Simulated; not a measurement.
# InPd2Er, a composed functional: a self-consistent calculation at fixed positions

Program: an electronic-structure code (development build), plane waves with its own PAW datasets. The cell matches entry 1524286 of the Crystallography Open Database, at 1.008 times its volume per atom.

## Input

Lengths are in Å, energies in eV and positions fractional. Keys for the starting density, mixing and convergence are left out.

```yaml
crystal:
  lattice:
    - [0.0, 3.348773, 3.348773]
    - [3.348773, 0.0, 3.348773]
    - [3.348773, 3.348773, 0.0]
  atoms:
    - { symbol: In, position: [0.0, 0.0, 0.0] }
    - { symbol: Pd, position: [0.25, 0.25, 0.25] }
    - { symbol: Pd, position: [0.75, 0.75, 0.75] }
    - { symbol: Er, position: [0.5, 0.5, 0.5] }
kpoints:
  mp_grid: { grid: [3, 3, 3], shift: [0, 0, 0] }
magnetization:
  spin_polarized: false
scf:
  occupations: { method: gaussian, width: 0.068 }
hamiltonian:
  pseudopotentials: { kind: paw }
  xc:
    exchange: pbe
    correlation: pbe
    exx: { coeff: 0.253, omega: 0.264 }
basis:
  ecutwfc: 420
```

## Result

The hybrid ran on the mesh above. Its free energy and density were then corrected to a 5×5×5 mesh, by adding the change that a PBE run showed between the two meshes.

- Free energy: -31639.5163 eV per cell, -7909.8791 eV per atom (its zero depends on the PAW datasets)
- Valence electrons: 71
- Spin: not polarised

Electrons near each atom are the smooth valence density's integral over a sphere (radii in Å: In 1.40, Pd 1.40, Er 1.40). The spheres may overlap, only waves up to 11 Å⁻¹ are summed, and the values aren't ionic charges.

| Atom | Electrons |
|---|---|
| In 1 | 11.52 |
| Pd 2 | 17.36 |
| Pd 3 | 17.36 |
| Er 4 | 20.18 |

Long-wave Fourier components of the smooth valence density, as its integral over the cell times exp(-iG·r), in electrons:

| h k l | d, Å | Re | Im |
|---|---|---|---|
| 0 0 1 | 3.867 | -7.66 | 0.00 |
| 0 1 0 | 3.867 | -7.66 | 0.00 |
| 1 0 0 | 3.867 | -7.66 | 0.00 |
| 1 1 1 | 3.867 | -7.66 | 0.00 |
| 0 1 1 | 3.349 | -1.49 | 0.00 |
| 1 0 1 | 3.349 | -1.48 | 0.00 |
| 1 1 0 | 3.349 | -1.48 | 0.00 |
| 0 1 -1 | 2.368 | 36.8 | 0.00 |
| 1 0 -1 | 2.368 | 36.7 | 0.00 |
| 1 1 2 | 2.368 | 36.7 | 0.00 |
| 1 2 1 | 2.368 | 36.7 | 0.00 |
| 1 -1 0 | 2.368 | 36.7 | 0.00 |
| 2 1 1 | 2.368 | 36.8 | 0.00 |
| 0 1 2 | 2.019 | -5.66 | 0.00 |

This state isn't known to be the ground state.
